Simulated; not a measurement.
# Si2TmCo2, PBE: a self-consistent calculation at fixed positions

Program: an electronic-structure code (development build), plane waves with its own PAW datasets. The cell is a known structure type with other elements put in, then strained and with its atoms displaced. It was generated, and needn't be a real material.

## Input

Lengths are in Å, energies in eV and positions fractional. Keys for the starting density, mixing and convergence are left out.

```yaml
crystal:
  lattice:
    - [-0.104415, 3.951053, 0.075529]
    - [3.899103, -0.104415, 0.059432]
    - [1.825426, 1.831922, -4.870821]
  atoms:
    - { symbol: Si, position: [0.393591, 0.375623, 0.230661] }
    - { symbol: Si, position: [0.616803, 0.606203, 0.76754] }
    - { symbol: Tm, position: [0.011723, 0.019344, 0.993558] }
    - { symbol: Co, position: [0.740973, 0.25273, 0.493795] }
    - { symbol: Co, position: [0.263277, 0.753772, 0.503187] }
kpoints:
  mp_grid: { grid: [5, 5, 4], shift: [0.5, 0.5, 0.0] }
magnetization:
  spin_polarized: false
scf:
  occupations: { method: fermi_dirac }
  lower_state_search: "off"
hamiltonian:
  pseudopotentials: { kind: paw }
  xc: pbe
basis:
  ecutwfc: 420
```

## Result

- Free energy: -24438.4473 eV per cell, -4887.6895 eV per atom (its zero depends on the PAW datasets)
- Energy extrapolated to zero smearing: -24438.2271 eV per cell
- Valence electrons: 65
- k-points at the start of the run: 51
- Spin: not polarised

Electrons near each atom are the smooth valence density's integral over a sphere (radii in Å: Si 1.40, Tm 1.40, Co 1.39). The spheres may overlap, only waves up to 11 Å⁻¹ are summed, and the values aren't ionic charges.

| Atom | Electrons |
|---|---|
| Si 1 | 3.80 |
| Si 2 | 3.78 |
| Tm 3 | 20.93 |
| Co 4 | 16.88 |
| Co 5 | 16.87 |

Long-wave Fourier components of the smooth valence density, as its integral over the cell times exp(-iG·r), in electrons:

| h k l | d, Å | Re | Im |
|---|---|---|---|
| 0 0 1 | 4.934 | -10.1 | 0.51 |
| 1 0 0 | 3.713 | 12.9 | -1.18 |
| 0 1 0 | 3.661 | 14.9 | -2.29 |
| 1 0 1 | 3.615 | 17.7 | -0.53 |
| 0 1 1 | 3.584 | 13.9 | -1.56 |
| 1 -1 0 | 2.849 | -7.38 | 0.37 |
| 1 1 1 | 2.699 | -7.56 | -1.64 |
| 1 0 -1 | 2.576 | 15.8 | -1.68 |
| 0 1 -1 | 2.552 | 15.3 | -2.27 |
| 1 0 2 | 2.479 | 11.6 | 0.07 |
| 0 1 2 | 2.475 | 15.8 | -0.53 |
| 1 -1 -1 | 2.473 | 36.5 | 0.04 |
| 0 0 2 | 2.467 | 35.1 | 1.53 |
| 1 -1 1 | 2.462 | 36.2 | 1.59 |

This state isn't known to be the ground state.
